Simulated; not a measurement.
# Br4Co2VGa, PBE: a self-consistent calculation at fixed positions

Program: an electronic-structure code (development build), plane waves with its own PAW datasets. The cell is a stack of two films. It was generated, and needn't be a real material.

## Input

Lengths are in Å, energies in eV and positions fractional. Keys for the starting density, mixing and convergence are left out.

```yaml
crystal:
  lattice:
    - [3.893688, 0.108858, -0.020851]
    - [1.582871, -3.685939, -0.000107]
    - [-0.065904, -0.031275, 13.05845]
  atoms:
    - { symbol: Br, position: [0.2912, 0.302118, 0.445093] }
    - { symbol: Br, position: [0.05925, 0.532427, 0.088313] }
    - { symbol: Br, position: [0.574782, 0.012786, 0.597307] }
    - { symbol: Br, position: [0.802371, 0.799636, 0.247475] }
    - { symbol: Co, position: [0.478756, 0.001395, 0.762571] }
    - { symbol: Co, position: [0.12703, 0.661254, 0.88817] }
    - { symbol: V, position: [0.776476, 0.348962, 0.818793] }
    - { symbol: Ga, position: [0.45829, 0.003246, 0.951956] }
kpoints:
  mp_grid: { grid: [5, 5, 2], shift: [0.0, 0.5, 0.0] }
magnetization:
  spin_polarized: false
scf:
  occupations: { method: fermi_dirac }
  lower_state_search: "off"
hamiltonian:
  pseudopotentials: { kind: paw }
  xc: pbe
basis:
  ecutwfc: 420
```

## Result

- Free energy: -28078.1229 eV per cell, -3509.7654 eV per atom (its zero depends on the PAW datasets)
- Energy extrapolated to zero smearing: -28078.0309 eV per cell
- Valence electrons: 88
- k-points at the start of the run: 26
- Spin: not polarised

Electrons near each atom are the smooth valence density's integral over a sphere (radii in Å: Br 1.40, Co 1.39, V 1.40, Ga 1.40). The spheres may overlap, only waves up to 11 Å⁻¹ are summed, and the values aren't ionic charges.

| Atom | Electrons |
|---|---|
| Br 1 | 6.01 |
| Br 2 | 6.05 |
| Br 3 | 6.19 |
| Br 4 | 5.99 |
| Co 5 | 16.87 |
| Co 6 | 16.73 |
| V 7 | 12.18 |
| Ga 8 | 12.05 |

Long-wave Fourier components of the smooth valence density, as its integral over the cell times exp(-iG·r), in electrons:

| h k l | d, Å | Re | Im |
|---|---|---|---|
| 0 0 1 | 13.058 | 25.4 | 34.0 |
| 0 0 2 | 6.529 | -7.69 | 26.7 |
| 0 0 3 | 4.353 | -16.1 | 4.59 |
| 0 1 0 | 3.729 | 11.0 | 4.28 |
| 1 0 0 | 3.620 | -11.6 | -4.73 |
| 0 1 1 | 3.590 | 0.20 | 19.8 |
| 0 1 -1 | 3.581 | -4.54 | -0.57 |
| 1 0 -1 | 3.499 | 2.75 | 7.79 |
| 1 0 1 | 3.479 | 5.20 | -18.3 |
| 1 1 0 | 3.269 | -23.3 | 9.76 |
| 0 0 4 | 3.264 | 1.38 | -0.90 |
| 0 1 2 | 3.244 | -8.29 | -2.99 |
| 0 1 -2 | 3.232 | -2.19 | 5.29 |
| 1 0 -2 | 3.182 | -1.96 | -14.9 |

This state isn't known to be the ground state.
